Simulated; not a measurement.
# ScHg, a composed functional: a self-consistent calculation at fixed positions

Program: an electronic-structure code (development build), plane waves with its own PAW datasets. The cell is a known structure type with other elements put in, at an estimated volume. It was generated, and needn't be a real material.

## Input

Lengths are in Å, energies in eV and positions fractional. Keys for the starting density, mixing and convergence are left out.

```yaml
crystal:
  lattice:
    - [3.512548, 0.0, 0.0]
    - [0.0, 3.512548, 0.0]
    - [0.0, 0.0, 3.512548]
  atoms:
    - { symbol: Sc, position: [0.5, 0.5, 0.5] }
    - { symbol: Hg, position: [0.0, 0.0, 0.0] }
kpoints:
  mp_grid: { grid: [3, 3, 3], shift: [0, 0, 0] }
magnetization:
  spin_polarized: false
scf:
  occupations: { method: fermi_dirac, width: 0.0374 }
hamiltonian:
  pseudopotentials: { kind: paw }
  xc: { preset: r2scan0, exx: 0.113 }
basis:
  ecutwfc: 500
```

## Result

The hybrid ran on the mesh above. Its free energy and density were then corrected to a 5×5×5 mesh, by adding the change that an r2SCAN run showed between the two meshes.

- Free energy: -15967.8102 eV per cell, -7983.9051 eV per atom (its zero depends on the PAW datasets)
- Valence electrons: 31
- k-points at the start of the run: 4
- Spin: not polarised

Electrons near each atom are the smooth valence density's integral over a sphere (radii in Å: Sc 1.40, Hg 1.40). The spheres may overlap, only waves up to 11 Å⁻¹ are summed, and the values aren't ionic charges.

| Atom | Electrons |
|---|---|
| Sc 1 | 9.34 |
| Hg 2 | 18.75 |

Long-wave Fourier components of the smooth valence density, as its integral over the cell times exp(-iG·r), in electrons:

| h k l | d, Å | Re | Im |
|---|---|---|---|
| 0 0 1 | 3.513 | 7.06 | 0.00 |
| 0 1 0 | 3.513 | 7.06 | 0.00 |
| 1 0 0 | 3.513 | 7.06 | 0.00 |
| 0 1 1 | 2.484 | 15.5 | 0.00 |
| 0 1 -1 | 2.484 | 15.5 | 0.00 |
| 1 0 1 | 2.484 | 15.5 | 0.00 |
| 1 0 -1 | 2.484 | 15.5 | 0.00 |
| 1 1 0 | 2.484 | 15.5 | 0.00 |
| 1 -1 0 | 2.484 | 15.5 | 0.00 |
| 1 1 1 | 2.028 | 3.64 | 0.00 |
| 1 1 -1 | 2.028 | 3.64 | 0.00 |
| 1 -1 1 | 2.028 | 3.64 | 0.00 |
| 1 -1 -1 | 2.028 | 3.64 | 0.00 |
| 0 0 2 | 1.756 | 9.43 | 0.00 |

This state isn't known to be the ground state.
